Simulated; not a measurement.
# Al2C2Pd, r2SCAN: a self-consistent calculation at fixed positions

Program: an electronic-structure code (development build), plane waves with its own PAW datasets. The cell is a known structure type with other elements put in, at an estimated volume. It was generated, and needn't be a real material.

## Input

Lengths are in Å, energies in eV and positions fractional. Keys for the starting density, mixing and convergence are left out.

```yaml
crystal:
  lattice:
    - [3.38836, 0.0, 0.0]
    - [-1.69418, 2.934408, 0.0]
    - [0.0, 0.0, 5.836567]
  atoms:
    - { symbol: Al, position: [0.33333, 0.66667, 0.3773] }
    - { symbol: Al, position: [0.66667, 0.33333, 0.6227] }
    - { symbol: C, position: [0.33333, 0.66667, 0.7346] }
    - { symbol: C, position: [0.66667, 0.33333, 0.2654] }
    - { symbol: Pd, position: [0.0, 0.0, 0.0] }
kpoints:
  mp_grid: { grid: [6, 6, 3], shift: [0.0, 0.0, 0.0] }
magnetization:
  spin_polarized: false
scf:
  occupations: { method: fermi_dirac }
  lower_state_search: "off"
hamiltonian:
  pseudopotentials: { kind: paw }
  xc: r2scan
basis:
  ecutwfc: 500
```

## Result

- Free energy: -8567.2217 eV per cell, -1713.4443 eV per atom (its zero depends on the PAW datasets)
- Energy extrapolated to zero smearing: -8567.1944 eV per cell
- Valence electrons: 32
- k-points at the start of the run: 17
- Spin: not polarised

Electrons near each atom are the smooth valence density's integral over a sphere (radii in Å: Al 1.40, C 1.06, Pd 1.40). The spheres may overlap, only waves up to 11 Å⁻¹ are summed, and the values aren't ionic charges.

| Atom | Electrons |
|---|---|
| Al 1 | 3.02 |
| Al 2 | 3.02 |
| C 3 | 3.84 |
| C 4 | 3.84 |
| Pd 5 | 17.14 |

Long-wave Fourier components of the smooth valence density, as its integral over the cell times exp(-iG·r), in electrons:

| h k l | d, Å | Re | Im |
|---|---|---|---|
| 0 0 1 | 5.837 | 12.4 | 0.00 |
| 1 0 0 | 2.934 | 8.59 | 0.00 |
| 0 1 0 | 2.934 | 8.59 | 0.00 |
| 1 -1 0 | 2.934 | 8.59 | 0.00 |
| 0 0 2 | 2.918 | 6.84 | 0.00 |
| 1 0 1 | 2.622 | 14.1 | 0.00 |
| 1 0 -1 | 2.622 | 7.54 | 0.00 |
| 0 1 1 | 2.622 | 7.54 | 0.00 |
| 0 1 -1 | 2.622 | 14.1 | 0.00 |
| 1 -1 1 | 2.622 | 7.54 | 0.00 |
| 1 -1 -1 | 2.622 | 14.1 | 0.00 |
| 0 1 2 | 2.069 | 9.73 | 0.00 |
| 0 1 -2 | 2.069 | 8.29 | 0.00 |
| 1 0 2 | 2.069 | 8.29 | 0.00 |

This state isn't known to be the ground state.
